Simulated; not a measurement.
# Co4Sb4, a composed functional: a self-consistent calculation at fixed positions

Program: an electronic-structure code (development build), plane waves with its own PAW datasets. The cell is a known structure type with other elements put in, at an estimated volume. It was generated, and needn't be a real material.

## Input

Lengths are in Å, energies in eV and positions fractional. Keys for the starting density, mixing and convergence are left out.

```yaml
crystal:
  lattice:
    - [6.329496, 0.0, 0.0]
    - [0.0, 5.707223, 0.0]
    - [0.0, 0.0, 3.729323]
  atoms:
    - { symbol: Co, position: [0.25, 0.0, 0.25] }
    - { symbol: Co, position: [0.75, 0.0, 0.75] }
    - { symbol: Co, position: [0.75, 0.5, 0.75] }
    - { symbol: Co, position: [0.25, 0.5, 0.25] }
    - { symbol: Sb, position: [0.6, 0.25, 0.25] }
    - { symbol: Sb, position: [0.4, 0.75, 0.75] }
    - { symbol: Sb, position: [0.1, 0.25, 0.75] }
    - { symbol: Sb, position: [0.9, 0.75, 0.25] }
kpoints:
  mp_grid: { grid: [3, 3, 5], shift: [0.5, 0.0, 0.0] }
magnetization:
  spin_polarized: false
scf:
  occupations: { method: fermi_dirac }
  lower_state_search: "off"
hamiltonian:
  pseudopotentials: { kind: paw }
  xc: { exchange: { slater: 0.87, rpbe: 0.13 }, correlation: lyp }
basis:
  ecutwfc: 420
```

## Result

- Free energy: -45395.5061 eV per cell, -5674.4383 eV per atom (its zero depends on the PAW datasets)
- Energy extrapolated to zero smearing: -45395.4060 eV per cell
- Valence electrons: 128
- k-points at the start of the run: 12
- Spin: not polarised

Electrons near each atom are the smooth valence density's integral over a sphere (radii in Å: Co 1.39, Sb 1.40). The spheres may overlap, only waves up to 11 Å⁻¹ are summed, and the values aren't ionic charges.

| Atom | Electrons |
|---|---|
| Co 1 | 16.92 |
| Co 2 | 16.92 |
| Co 3 | 16.92 |
| Co 4 | 16.92 |
| Sb 5 | 13.33 |
| Sb 6 | 13.33 |
| Sb 7 | 13.33 |
| Sb 8 | 13.33 |

Long-wave Fourier components of the smooth valence density, as the integral over the cell of the density times exp(-iG·r), in electrons:

| h k l | d, Å | Re | Im |
|---|---|---|---|
| 1 0 1 | 3.213 | -30.3 | 0.00 |
| 1 0 -1 | 3.213 | 30.3 | 0.00 |
| 2 0 0 | 3.165 | -40.4 | 0.00 |
| 0 2 0 | 2.854 | 15.4 | 0.00 |
| 1 1 1 | 2.800 | 26.9 | 0.00 |
| 1 1 -1 | 2.800 | -26.9 | 0.00 |
| 1 -1 1 | 2.800 | -26.9 | 0.00 |
| 1 -1 -1 | 2.800 | 26.9 | 0.00 |
| 2 1 0 | 2.768 | -31.4 | 0.00 |
| 2 -1 0 | 2.768 | 31.4 | 0.00 |
| 1 2 1 | 2.134 | -55.1 | 0.00 |
| 1 2 -1 | 2.134 | 55.1 | 0.00 |
| 1 -2 1 | 2.134 | -55.1 | 0.00 |
| 1 -2 -1 | 2.134 | 55.1 | 0.00 |

This state isn't known to be the ground state. Spin polarisation was switched off, and a magnetic state may lie much lower.
